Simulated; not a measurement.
# Co2, PBEsol +U: a self-consistent calculation at fixed positions

Program: an electronic-structure code (development build), plane waves with its own PAW datasets. The cell is a known structure type with other elements put in, at an estimated volume. It was generated, and needn't be a real material.

## Input

Lengths are in Å, energies in eV and positions fractional. Keys for the starting density, mixing and convergence are left out.

```yaml
crystal:
  lattice:
    - [0.0, 2.392424, 2.392424]
    - [0.0, -2.392424, 2.392424]
    - [2.392602, 2.392424, 0.0]
  atoms:
    - { symbol: Co, position: [0.0, 0.0, 0.0], spin: 3.0 }
    - { symbol: Co, position: [0.25, 0.25, 0.5], spin: 3.0 }
kpoints:
  mp_grid: { grid: [6, 6, 7], shift: [0.0, 0.0, 0.0] }
magnetization:
  spin_polarized: true
scf:
  occupations: { method: tetrahedron }
hamiltonian:
  pseudopotentials: { kind: paw }
  xc: pbesol
  hubbard:
    projectors: all-electron-ortho-atomic
    sites: [{ species: Co, l: d, u_eff: 3.61 }]
basis:
  ecutwfc: 420
```

## Result

- Free energy: -10178.0893 eV per cell, -5089.0447 eV per atom (its zero depends on the PAW datasets)
- Valence electrons: 34
- k-points at the start of the run: 128 (the crystal's symmetry wasn't imposed)
- Spin: collinear
- Total spin moment of the cell: about 3.6 μB

Electrons near each atom are the smooth valence density's integral over a sphere (radii in Å: Co 1.39). The spheres may overlap, only waves up to 11 Å⁻¹ are summed, and the values aren't ionic charges. The spin moments are the program's own, from other spheres that don't overlap.

| Atom | Electrons | Spin moment, μB |
|---|---|---|
| Co 1 | 17.42 | 1.73 |
| Co 2 | 17.34 | 1.87 |

Long-wave Fourier components of the smooth valence density, as its integral over the cell times exp(-iG·r), in electrons:

| h k l | d, Å | Re | Im |
|---|---|---|---|
| 0 1 0 | 2.763 | 12.0 | -12.0 |
| 0 1 -1 | 2.763 | 12.0 | 12.0 |
| 1 0 0 | 2.763 | 12.0 | -12.0 |
| 1 0 1 | 2.763 | 12.0 | 12.0 |
| 0 0 1 | 2.393 | 0.03 | 0.00 |
| 1 1 0 | 2.392 | 0.04 | 0.00 |
| 1 -1 1 | 2.392 | 0.03 | 0.00 |
| 1 1 1 | 1.692 | 16.4 | 0.00 |
| 1 1 -1 | 1.692 | 16.4 | 0.00 |
| 1 -1 0 | 1.692 | 16.4 | 0.00 |
| 1 -1 2 | 1.692 | 16.4 | 0.00 |
| 0 2 -1 | 1.692 | 16.4 | 0.00 |
| 2 0 1 | 1.692 | 16.4 | 0.00 |
| 0 1 1 | 1.443 | 6.72 | 6.71 |

This state isn't known to be the ground state.
